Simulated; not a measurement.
# Mo4La2Ag6, r2SCAN: a self-consistent calculation at fixed positions

Program: an electronic-structure code (development build), plane waves with its own PAW datasets. The cell is a slab in vacuum. It was generated, and needn't be a real material.

## Input

Lengths are in Å, energies in eV and positions fractional. Keys for the starting density, mixing and convergence are left out.

```yaml
crystal:
  lattice:
    - [5.744474, 0.0, 0.0]
    - [2.869354, -5.017354, 0.0]
    - [0.0, 0.0, 24.04818698]
  atoms:
    - { symbol: Mo, position: [0.353395, 0.33418, 0.353457] }
    - { symbol: Mo, position: [0.348653, 0.330607, 0.549074] }
    - { symbol: Mo, position: [0.666534, 0.679804, 0.35529386] }
    - { symbol: Mo, position: [0.682331, 0.657758, 0.54838378] }
    - { symbol: La, position: [0.001471, 8.0e-06, 0.35833601] }
    - { symbol: La, position: [0.008783, 0.012766, 0.54947261] }
    - { symbol: Ag, position: [0.511942, 0.495395, 0.44932468] }
    - { symbol: Ag, position: [0.53649, 0.463229, 0.64390549] }
    - { symbol: Ag, position: [0.013891, 0.496411, 0.4511926] }
    - { symbol: Ag, position: [0.031717, 0.463949, 0.646543] }
    - { symbol: Ag, position: [0.501374, 0.997473, 0.45277838] }
    - { symbol: Ag, position: [0.536158, 0.982403, 0.64565865] }
kpoints:
  mp_grid: { grid: [4, 4, 1], shift: [0.0, 0.5, 0.0] }
magnetization:
  spin_polarized: false
scf:
  occupations: { method: fermi_dirac }
  lower_state_search: "off"
hamiltonian:
  pseudopotentials: { kind: paw }
  xc: r2scan
efield:
  axis: 3
  dipole_correction: true
  amplitude: -0.252
basis:
  ecutwfc: 500
```

## Result

- Free energy: -78010.9676 eV per cell, -6500.9140 eV per atom (its zero depends on the PAW datasets)
- Energy extrapolated to zero smearing: -78010.7004 eV per cell
- Valence electrons: 192
- k-points at the start of the run: 8
- Spin: not polarised

Electrons near each atom are the smooth valence density's integral over a sphere (radii in Å: Mo 1.40, La 1.40, Ag 1.40). The spheres may overlap, only waves up to 11 Å⁻¹ are summed, and the values aren't ionic charges.

| Atom | Electrons |
|---|---|
| Mo 1 | 12.26 |
| Mo 2 | 12.34 |
| Mo 3 | 12.27 |
| Mo 4 | 12.32 |
| La 5 | 8.15 |
| La 6 | 8.14 |
| Ag 7 | 18.18 |
| Ag 8 | 18.08 |
| Ag 9 | 18.16 |
| Ag 10 | 18.05 |
| Ag 11 | 18.17 |
| Ag 12 | 18.05 |

Long-wave Fourier components of the smooth valence density, as its integral over the cell times exp(-iG·r), in electrons:

| h k l | d, Å | Re | Im |
|---|---|---|---|
| 0 0 1 | 24.048 | -149 | 9.06 |
| 0 0 2 | 12.024 | 52.6 | -7.12 |
| 0 0 3 | 8.016 | 27.6 | -8.16 |
| 0 0 4 | 6.012 | -44.9 | 27.9 |
| 0 1 0 | 5.017 | -39.2 | -6.71 |
| 1 0 0 | 4.987 | -40.9 | 5.47 |
| 1 1 0 | 4.984 | -39.3 | 2.40 |
| 0 1 1 | 4.912 | 35.5 | -1.01 |
| 0 1 -1 | 4.912 | 25.8 | 10.1 |
| 1 0 1 | 4.883 | 28.9 | -7.88 |
| 1 0 -1 | 4.883 | 34.6 | 0.55 |
| 1 1 1 | 4.880 | 30.3 | -7.83 |
| 1 1 -1 | 4.880 | 30.5 | 5.20 |
| 0 0 5 | 4.810 | 9.43 | -38.2 |

This state isn't known to be the ground state.
